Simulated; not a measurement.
# Fe6Li2, a composed functional: a self-consistent calculation at fixed positions

Program: an electronic-structure code (development build), plane waves with its own PAW datasets. The cell is a known structure type with other elements put in, at an estimated volume. It was generated, and needn't be a real material.

## Input

Lengths are in Å, energies in eV and positions fractional. Keys for the starting density, mixing and convergence are left out.

```yaml
crystal:
  lattice:
    - [4.885135, 0.0, 0.0]
    - [-2.442567, 4.230655, 0.0]
    - [0.0, 0.0, 4.551587]
  atoms:
    - { symbol: Fe, position: [0.0, 0.6667, 0.25] }
    - { symbol: Fe, position: [0.3333, 0.3333, 0.25] }
    - { symbol: Fe, position: [0.6667, 0.0, 0.25] }
    - { symbol: Fe, position: [0.3333, 0.0, 0.75] }
    - { symbol: Fe, position: [0.6667, 0.6667, 0.75] }
    - { symbol: Fe, position: [0.0, 0.3333, 0.75] }
    - { symbol: Li, position: [0.3333, 0.6667, 0.5] }
    - { symbol: Li, position: [0.6667, 0.3333, 0.0] }
kpoints:
  mp_grid: { grid: [4, 4, 4], shift: [0.0, 0.0, 0.0] }
magnetization:
  spin_polarized: false
scf:
  occupations: { method: fermi_dirac }
  lower_state_search: "off"
hamiltonian:
  pseudopotentials: { kind: paw }
  xc: { exchange: rpw86, correlation: lyp }
basis:
  ecutwfc: 420
```

## Result

- Free energy: -27439.0863 eV per cell, -3429.8858 eV per atom (its zero depends on the PAW datasets)
- Energy extrapolated to zero smearing: -27438.7873 eV per cell
- Valence electrons: 102
- k-points at the start of the run: 21
- Spin: not polarised

Electrons near each atom are the smooth valence density's integral over a sphere (radii in Å: Fe 1.40, Li 1.40). The spheres may overlap, only waves up to 11 Å⁻¹ are summed, and the values aren't ionic charges.

| Atom | Electrons |
|---|---|
| Fe 1 | 15.57 |
| Fe 2 | 15.57 |
| Fe 3 | 15.57 |
| Fe 4 | 15.57 |
| Fe 5 | 15.57 |
| Fe 6 | 15.57 |
| Li 7 | 5.94 |
| Li 8 | 5.94 |

Long-wave Fourier components of the smooth valence density, as its integral over the cell times exp(-iG·r), in electrons:

| h k l | d, Å | Re | Im |
|---|---|---|---|
| 0 1 0 | 4.231 | -2.35 | 0.00 |
| 1 0 0 | 4.231 | -2.35 | 0.00 |
| 1 -1 0 | 4.231 | -2.35 | 0.00 |
| 0 1 1 | 3.099 | 0.00 | -3.43 |
| 0 1 -1 | 3.099 | 0.00 | -3.43 |
| 1 0 1 | 3.099 | 0.00 | 3.43 |
| 1 0 -1 | 3.099 | 0.00 | 3.43 |
| 1 -1 1 | 3.099 | 0.00 | -3.43 |
| 1 -1 -1 | 3.099 | 0.00 | -3.43 |
| 1 1 0 | 2.443 | -26.5 | 0.00 |
| 1 -2 0 | 2.443 | -26.5 | 0.00 |
| 2 -1 0 | 2.443 | -26.5 | 0.00 |
| 0 0 2 | 2.276 | -53.3 | 0.00 |
| 1 1 1 | 2.152 | 46.7 | 0.00 |

This state isn't known to be the ground state.
